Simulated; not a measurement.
# Ba2WO6Fe, PBE with spin-orbit coupling: a self-consistent calculation at fixed positions

Program: an electronic-structure code (development build), plane waves with its own PAW datasets. The cell is strained, with displaced atoms. It was generated, and needn't be a real material.

## Input

Lengths are in Å, energies in eV and positions fractional. Keys for the starting density, mixing and convergence are left out.

```yaml
crystal:
  lattice:
    - [-0.084913, 4.147005, 4.137782]
    - [4.086735, -0.05618, 4.109049]
    - [4.059007, 4.090544, -0.028452]
  atoms:
    - { symbol: Ba, position: [0.218108, 0.285876, 0.267455] }
    - { symbol: Ba, position: [0.800914, 0.708414, 0.720839] }
    - { symbol: W, position: [0.014179, 0.972838, 0.985484] }
    - { symbol: O, position: [0.739012, 0.210476, 0.243707] }
    - { symbol: O, position: [0.236826, 0.746042, 0.236794] }
    - { symbol: O, position: [0.243375, 0.754646, 0.752788] }
    - { symbol: O, position: [0.771418, 0.204239, 0.775019] }
    - { symbol: O, position: [0.215217, 0.240723, 0.786163] }
    - { symbol: O, position: [0.779421, 0.795474, 0.208592] }
    - { symbol: Fe, position: [0.498962, 0.519945, 0.494628] }
kpoints:
  mp_grid: { grid: [4, 4, 4], shift: [0.0, 0.5, 0.5] }
magnetization:
  noncollinear: true
  spin_orbit: true
scf:
  occupations: { method: fermi_dirac }
hamiltonian:
  pseudopotentials: { kind: paw_fr }
  xc: pbe
basis:
  ecutwfc: 420
```

## Result

- Free energy: -30208.6944 eV per cell, -3020.8694 eV per atom (its zero depends on the PAW datasets)
- Energy extrapolated to zero smearing: -30208.6367 eV per cell
- Valence electrons: 86
- k-points at the start of the run: 32
- Spin: spinor wavefunctions, with every site's spin moment under 0.01 μB

Electrons near each atom are the smooth valence density's integral over a sphere (radii in Å: Ba 1.40, W 1.40, O 0.95, Fe 1.40). The spheres may overlap, only waves up to 11 Å⁻¹ are summed, and the values aren't ionic charges.

| Atom | Electrons |
|---|---|
| Ba 1 | 7.40 |
| Ba 2 | 7.40 |
| W 3 | 13.96 |
| O 4 | 5.63 |
| O 5 | 5.70 |
| O 6 | 5.77 |
| O 7 | 5.72 |
| O 8 | 5.68 |
| O 9 | 5.87 |
| Fe 10 | 15.26 |

Long-wave Fourier components of the smooth valence density, as its integral over the cell times exp(-iG·r), in electrons:

| h k l | d, Å | Re | Im |
|---|---|---|---|
| 1 0 0 | 4.838 | 3.06 | -1.17 |
| 0 1 0 | 4.793 | -1.68 | 3.42 |
| 0 0 1 | 4.751 | -1.02 | 0.38 |
| 1 1 1 | 4.707 | 2.46 | 3.06 |
| 1 0 1 | 4.146 | 22.4 | 2.48 |
| 1 1 0 | 4.137 | 22.4 | 3.69 |
| 0 1 1 | 4.114 | 22.5 | -0.32 |
| 1 -1 0 | 2.961 | 15.2 | 2.46 |
| 1 0 -1 | 2.938 | 16.1 | -2.46 |
| 0 1 -1 | 2.929 | 16.8 | -1.10 |
| 2 1 1 | 2.928 | 16.0 | 1.25 |
| 1 2 1 | 2.897 | 15.5 | 1.50 |
| 1 1 2 | 2.881 | 15.4 | -1.23 |
| 2 0 1 | 2.520 | -7.93 | -0.59 |

A later search on this cell and these settings reached a state 151 meV per atom lower, so the state above isn't the ground state.
